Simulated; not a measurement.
# KAuCl6, LDA with spin-orbit coupling: a self-consistent calculation at fixed positions

Program: an electronic-structure code (development build), plane waves with its own PAW datasets. The cell is a known structure type with other elements put in, at an estimated volume. It was generated, and needn't be a real material.

## Input

Lengths are in Å, energies in eV and positions fractional. Keys for the starting density, mixing and convergence are left out.

```yaml
crystal:
  lattice:
    - [4.573799, 2.640685, 2.975568]
    - [-4.573799, 2.640685, 2.975568]
    - [0.0, -5.281371, 2.975568]
  atoms:
    - { symbol: K, position: [0.5, 0.5001, 0.5] }
    - { symbol: Au, position: [0.0, 0.0, 0.0] }
    - { symbol: Cl, position: [0.2787, 0.2787, 0.9493] }
    - { symbol: Cl, position: [0.9493, 0.2787, 0.2787] }
    - { symbol: Cl, position: [0.2787, 0.9493, 0.2787] }
    - { symbol: Cl, position: [0.0507, 0.7213, 0.7213] }
    - { symbol: Cl, position: [0.7213, 0.7213, 0.0507] }
    - { symbol: Cl, position: [0.7213, 0.0507, 0.7213] }
kpoints:
  mp_grid: { grid: [3, 3, 3], shift: [0.0, 0.0, 0.0] }
magnetization:
  noncollinear: true
  spin_orbit: true
scf:
  occupations: { method: gaussian, width: 0.1189 }
hamiltonian:
  pseudopotentials: { kind: paw_fr }
  xc: lda
basis:
  ecutwfc: 420
```

## Result

- Free energy: -20665.7196 eV per cell, -2583.2150 eV per atom (its zero depends on the PAW datasets)
- Energy extrapolated to zero smearing: -20665.7195 eV per cell
- Valence electrons: 70
- k-points at the start of the run: 10
- Spin: spinor wavefunctions, with every site's spin moment under 0.01 μB

Electrons near each atom are the smooth valence density's integral over a sphere (radii in Å: K 1.40, Au 1.40, Cl 1.28). The spheres may overlap, only waves up to 11 Å⁻¹ are summed, and the values aren't ionic charges.

| Atom | Electrons |
|---|---|
| K 1 | 7.78 |
| Au 2 | 18.20 |
| Cl 3 | 6.16 |
| Cl 4 | 6.16 |
| Cl 5 | 6.16 |
| Cl 6 | 6.16 |
| Cl 7 | 6.16 |
| Cl 8 | 6.16 |

Long-wave Fourier components of the smooth valence density, as its integral over the cell times exp(-iG·r), in electrons:

| h k l | d, Å | Re | Im |
|---|---|---|---|
| 0 0 1 | 5.925 | 15.9 | 0.00 |
| 1 0 0 | 5.925 | 15.9 | 0.00 |
| 0 1 0 | 5.925 | 15.9 | 0.00 |
| 1 0 -1 | 4.574 | 21.9 | 0.00 |
| 0 1 -1 | 4.574 | 21.9 | 0.00 |
| 1 -1 0 | 4.574 | 21.9 | 0.00 |
| 1 1 0 | 3.889 | 13.6 | 0.00 |
| 0 1 1 | 3.889 | 13.6 | 0.00 |
| 1 0 1 | 3.889 | 13.6 | 0.00 |
| 1 1 -1 | 3.621 | 16.7 | 0.00 |
| 1 -1 -1 | 3.621 | 16.7 | 0.00 |
| 1 -1 1 | 3.621 | 16.7 | 0.00 |
| 1 1 1 | 2.976 | -14.1 | 0.00 |
| 0 0 2 | 2.963 | 8.84 | 0.00 |

This state isn't known to be the ground state.
